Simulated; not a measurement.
# Os2B4, r2SCAN: a self-consistent calculation at fixed positions

Program: an electronic-structure code (development build), plane waves with its own PAW datasets. The cell is a slab in vacuum. It was generated, and needn't be a real material.

## Input

Lengths are in Å, energies in eV and positions fractional. Keys for the starting density, mixing and convergence are left out.

```yaml
crystal:
  lattice:
    - [2.853063, 0.0, 0.0]
    - [0.02476, -4.638128, 0.0]
    - [0.0, 0.0, 14.734236]
  atoms:
    - { symbol: Os, position: [0.954774, 0.001261, 0.168812] }
    - { symbol: Os, position: [0.530246, 0.486055, 0.09242] }
    - { symbol: B, position: [0.978664, 0.808512, 0.035691] }
    - { symbol: B, position: [0.031202, 0.180048, 0.037594] }
    - { symbol: B, position: [0.508102, 0.313555, 0.235783] }
    - { symbol: B, position: [0.492649, 0.649942, 0.231067] }
kpoints:
  mp_grid: { grid: [6, 4, 1], shift: [0.5, 0.0, 0.0] }
magnetization:
  spin_polarized: false
scf:
  occupations: { method: fermi_dirac, width: 0.0202 }
  lower_state_search: "off"
hamiltonian:
  pseudopotentials: { kind: paw }
  xc: r2scan
basis:
  ecutwfc: 500
```

## Result

- Free energy: -23416.8979 eV per cell, -3902.8163 eV per atom (its zero depends on the PAW datasets)
- Energy extrapolated to zero smearing: -23416.8945 eV per cell
- Valence electrons: 44
- k-points at the start of the run: 12
- Spin: not polarised

Electrons near each atom are the smooth valence density's integral over a sphere (radii in Å: Os 1.40, B 1.15). The spheres may overlap, only waves up to 11 Å⁻¹ are summed, and the values aren't ionic charges.

| Atom | Electrons |
|---|---|
| Os 1 | 15.16 |
| Os 2 | 15.24 |
| B 3 | 2.93 |
| B 4 | 3.06 |
| B 5 | 3.02 |
| B 6 | 2.96 |

Long-wave Fourier components of the smooth valence density, as the integral over the cell of the density times exp(-iG·r), in electrons:

| h k l | d, Å | Re | Im |
|---|---|---|---|
| 0 0 1 | 14.734 | 26.8 | -29.2 |
| 0 0 2 | 7.367 | -2.23 | -28.8 |
| 0 0 3 | 4.911 | -12.8 | -10.6 |
| 0 1 0 | 4.638 | -0.36 | -1.40 |
| 0 1 1 | 4.424 | -3.69 | -3.14 |
| 0 1 -1 | 4.424 | -1.83 | 1.40 |
| 0 1 2 | 3.925 | -8.17 | 0.37 |
| 0 1 -2 | 3.925 | -6.23 | -0.49 |
| 0 0 4 | 3.684 | -7.04 | 0.38 |
| 0 1 3 | 3.372 | -7.54 | 8.24 |
| 0 1 -3 | 3.372 | -6.22 | -7.76 |
| 0 0 5 | 2.947 | -1.37 | 0.65 |
| 0 1 4 | 2.885 | 0.90 | 13.1 |
| 0 1 -4 | 2.885 | 1.98 | -12.3 |

This state isn't known to be the ground state.
